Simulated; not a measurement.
# Lu4Sb4, r2SCAN: a self-consistent calculation at fixed positions

Program: an electronic-structure code (development build), plane waves with its own PAW datasets. The cell is a crystal's, with a point defect. It was generated, and needn't be a real material.

## Input

Lengths are in Å, energies in eV and positions fractional. Keys for the starting density, mixing and convergence are left out.

```yaml
crystal:
  lattice:
    - [-3.132162, 3.112515, 6.251678]
    - [3.106996, -3.120646, 6.243161]
    - [3.119273, 3.116274, -0.008324]
  atoms:
    - { symbol: Lu, position: [0.269565, 0.243135, 0.993907] }
    - { symbol: Lu, position: [0.249569, 0.759777, 0.471658] }
    - { symbol: Sb, position: [0.764636, 0.247265, 0.484827] }
    - { symbol: Lu, position: [0.758071, 0.757913, 0.979859] }
    - { symbol: Sb, position: [0.001148, 0.002164, 0.015736] }
    - { symbol: Sb, position: [0.009209, 0.500437, 0.495071] }
    - { symbol: Sb, position: [0.494731, 0.018386, 0.499151] }
    - { symbol: Lu, position: [0.50279, 0.502097, 0.989106] }
kpoints:
  mp_grid: { grid: [3, 3, 4], shift: [0.0, 0.5, 0.0] }
magnetization:
  spin_polarized: false
scf:
  occupations: { method: fermi_dirac, width: 0.0636 }
  lower_state_search: "off"
hamiltonian:
  pseudopotentials: { kind: paw }
  xc: r2scan
basis:
  ecutwfc: 500
```

## Result

- Free energy: -84973.0512 eV per cell, -10621.6314 eV per atom (its zero depends on the PAW datasets)
- Energy extrapolated to zero smearing: -84973.0089 eV per cell
- Valence electrons: 160
- k-points at the start of the run: 19
- Spin: not polarised

Electrons near each atom are the smooth valence density's integral over a sphere (radii in Å: Lu 1.40, Sb 1.40). The spheres may overlap, only waves up to 11 Å⁻¹ are summed, and the values aren't ionic charges.

| Atom | Electrons |
|---|---|
| Lu 1 | 22.80 |
| Lu 2 | 22.83 |
| Sb 3 | 13.02 |
| Lu 4 | 22.73 |
| Sb 5 | 13.20 |
| Sb 6 | 13.21 |
| Sb 7 | 13.27 |
| Lu 8 | 22.91 |

Long-wave Fourier components of the smooth valence density, as its integral over the cell times exp(-iG·r), in electrons:

| h k l | d, Å | Re | Im |
|---|---|---|---|
| 1 0 0 | 7.212 | -9.91 | -10.4 |
| 0 1 0 | 7.199 | -5.86 | 8.14 |
| 1 1 0 | 6.247 | 0.12 | 2.65 |
| 1 -1 0 | 4.410 | 17.9 | -4.58 |
| 0 0 1 | 4.409 | 18.0 | -1.52 |
| 2 1 0 | 3.769 | -6.98 | -7.61 |
| 1 0 -1 | 3.767 | -6.84 | 12.4 |
| 1 2 0 | 3.763 | -8.98 | 10.7 |
| 0 1 -1 | 3.762 | -8.83 | -5.12 |
| 0 1 1 | 3.758 | -7.44 | -9.41 |
| 1 0 1 | 3.757 | -15.2 | 6.98 |
| 1 1 -1 | 3.609 | -16.0 | 9.74 |
| 2 0 0 | 3.606 | -16.3 | 6.87 |
| 0 2 0 | 3.599 | -17.0 | -0.92 |

This state isn't known to be the ground state.
